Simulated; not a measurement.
# As4Ni4Gd2, PBE +U: a self-consistent calculation at fixed positions

Program: an electronic-structure code (development build), plane waves with its own PAW datasets. The cell is a known structure type with other elements put in, at an estimated volume. It was generated, and needn't be a real material.

## Input

Lengths are in Å, energies in eV and positions fractional. Keys for the starting density, mixing and convergence are left out.

```yaml
crystal:
  lattice:
    - [2.10431719, 3.64478155, 0.0]
    - [-4.20863437, 7.28956309, 0.0]
    - [0.0, 0.0, 6.93538446]
  atoms:
    - { symbol: As, position: [0.3333, 0.1667, 0.26] }
    - { symbol: As, position: [0.3333, 0.6667, 0.26] }
    - { symbol: As, position: [0.6667, 0.3333, 0.74] }
    - { symbol: As, position: [0.6667, 0.8333, 0.74] }
    - { symbol: Ni, position: [0.3333, 0.1667, 0.62] }
    - { symbol: Ni, position: [0.3333, 0.6667, 0.62] }
    - { symbol: Ni, position: [0.6667, 0.3333, 0.38] }
    - { symbol: Ni, position: [0.6667, 0.8333, 0.38] }
    - { symbol: Gd, position: [0.0, 0.0, 0.0] }
    - { symbol: Gd, position: [0.0, 0.5, 0.0] }
kpoints:
  mp_grid: { grid: [5, 3, 3], shift: [0.5, 0.0, 0.5] }
magnetization:
  spin_polarized: true
scf:
  occupations: { method: fermi_dirac }
hamiltonian:
  pseudopotentials: { kind: paw }
  xc: pbe
  hubbard:
    projectors: all-electron-ortho-atomic
    sites: [{ species: Gd, l: f, u_eff: 2.57 }]
basis:
  ecutwfc: 420
```

## Result

- Free energy: -61453.1739 eV per cell, -6145.3174 eV per atom (its zero depends on the PAW datasets)
- Energy extrapolated to zero smearing: -61453.0158 eV per cell
- Valence electrons: 168
- k-points at the start of the run: 23
- Spin: collinear
- Total spin moment of the cell: about 14.5 μB

Electrons near each atom are the smooth valence density's integral over a sphere (radii in Å: As 1.40, Ni 1.38, Gd 1.40). The spheres may overlap, only waves up to 11 Å⁻¹ are summed, and the values aren't ionic charges. The spin moments are the program's own, from other spheres that don't overlap.

| Atom | Electrons | Spin moment, μB |
|---|---|---|
| As 1 | 14.16 | -0.01 |
| As 2 | 14.16 | -0.01 |
| As 3 | 14.16 | -0.01 |
| As 4 | 14.16 | -0.01 |
| Ni 5 | 17.38 | 0.06 |
| Ni 6 | 17.38 | 0.06 |
| Ni 7 | 17.38 | 0.06 |
| Ni 8 | 17.38 | 0.06 |
| Gd 9 | 15.59 | 7.04 |
| Gd 10 | 15.59 | 7.04 |

Long-wave Fourier components of the smooth valence density, as its integral over the cell times exp(-iG·r), in electrons:

| h k l | d, Å | Re | Im |
|---|---|---|---|
| 0 0 1 | 6.935 | -21.4 | 0.00 |
| 0 2 0 | 3.645 | -28.1 | 0.00 |
| 1 0 0 | 3.645 | -28.0 | 0.00 |
| 1 2 0 | 3.645 | -28.0 | 0.00 |
| 0 0 2 | 3.468 | -16.7 | 0.00 |
| 0 2 1 | 3.226 | 40.6 | 0.00 |
| 0 2 -1 | 3.226 | 46.6 | 0.00 |
| 1 0 1 | 3.226 | 40.5 | 0.00 |
| 1 0 -1 | 3.226 | 46.6 | 0.00 |
| 1 2 1 | 3.226 | 46.6 | 0.00 |
| 1 2 -1 | 3.226 | 40.5 | 0.00 |
| 0 2 2 | 2.512 | -5.39 | 0.00 |
| 0 2 -2 | 2.512 | 72.4 | 0.00 |
| 1 0 2 | 2.512 | -5.42 | 0.00 |

This state isn't known to be the ground state.
